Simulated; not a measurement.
# Ga3Dy, PBE +U: a self-consistent calculation at fixed positions

Program: an electronic-structure code (development build), plane waves with its own PAW datasets. The cell is strained, with displaced atoms. It was generated, and needn't be a real material.

## Input

Lengths are in Å, energies in eV and positions fractional. Keys for the starting density, mixing and convergence are left out.

```yaml
crystal:
  lattice:
    - [4.499332, -0.053178, -0.06147]
    - [-0.053178, 4.399081, 0.018963]
    - [-0.06147, 0.018963, 4.293385]
  atoms:
    - { symbol: Ga, position: [0.98968, 0.501144, 0.510298] }
    - { symbol: Ga, position: [0.501349, 0.992856, 0.492519] }
    - { symbol: Ga, position: [0.514791, 0.498822, 0.006609] }
    - { symbol: Dy, position: [0.021797, 0.002793, 0.000454], spin: 5.0 }
kpoints:
  mp_grid: { grid: [4, 4, 4], shift: [0.5, 0.5, 0.0] }
magnetization:
  spin_polarized: true
scf:
  occupations: { method: fermi_dirac, width: 0.0337 }
hamiltonian:
  pseudopotentials: { kind: paw }
  xc: pbe
  hubbard:
    projectors: all-electron-ortho-atomic
    sites: [{ species: Dy, l: f, u_eff: 4.43 }]
basis:
  ecutwfc: 420
```

## Result

- Free energy: -21955.7168 eV per cell, -5488.9292 eV per atom (its zero depends on the PAW datasets)
- Energy extrapolated to zero smearing: -21955.7160 eV per cell
- Valence electrons: 59
- k-points at the start of the run: 32
- Spin: collinear
- Total spin moment of the cell: about 5.0 μB

Electrons near each atom are the smooth valence density's integral over a sphere (radii in Å: Ga 1.40, Dy 1.40). The spheres may overlap, only waves up to 11 Å⁻¹ are summed, and the values aren't ionic charges. The spin moments are the program's own, from other spheres that don't overlap.

| Atom | Electrons | Spin moment, μB |
|---|---|---|
| Ga 1 | 11.91 | -0.01 |
| Ga 2 | 11.90 | -0.01 |
| Ga 3 | 11.90 | -0.01 |
| Dy 4 | 17.80 | 5.02 |

Eigenvalues of the Hubbard occupation matrices (spin up; spin down):

- Dy 4 4f: 1.00 1.00 1.00 1.00 1.00 1.00 1.00; 0.01 0.01 0.01 0.01 0.02 1.00 1.00

Long-wave Fourier components of the smooth valence density, as its integral over the cell times exp(-iG·r), in electrons:

| h k l | d, Å | Re | Im |
|---|---|---|---|
| 1 0 0 | 4.497 | 4.78 | -0.36 |
| 0 1 0 | 4.398 | 4.81 | 0.20 |
| 0 0 1 | 4.292 | 4.77 | -0.30 |
| 1 -1 0 | 3.182 | 3.49 | -2.66 |
| 1 0 -1 | 3.149 | 3.50 | -2.96 |
| 1 1 0 | 3.108 | 3.31 | -3.62 |
| 0 1 1 | 3.084 | 3.45 | -1.45 |
| 1 0 1 | 3.063 | 3.34 | -0.17 |
| 0 1 -1 | 3.059 | 3.40 | -0.08 |
| 1 -1 -1 | 2.588 | 35.7 | -1.47 |
| 1 1 -1 | 2.533 | 35.2 | -1.08 |
| 1 -1 1 | 2.526 | 35.1 | -2.46 |
| 1 1 1 | 2.501 | 34.8 | -2.08 |
| 2 0 0 | 2.248 | 31.8 | -3.13 |

This state isn't known to be the ground state. An open f shell has many self-consistent states, and a run often ends in a higher one.
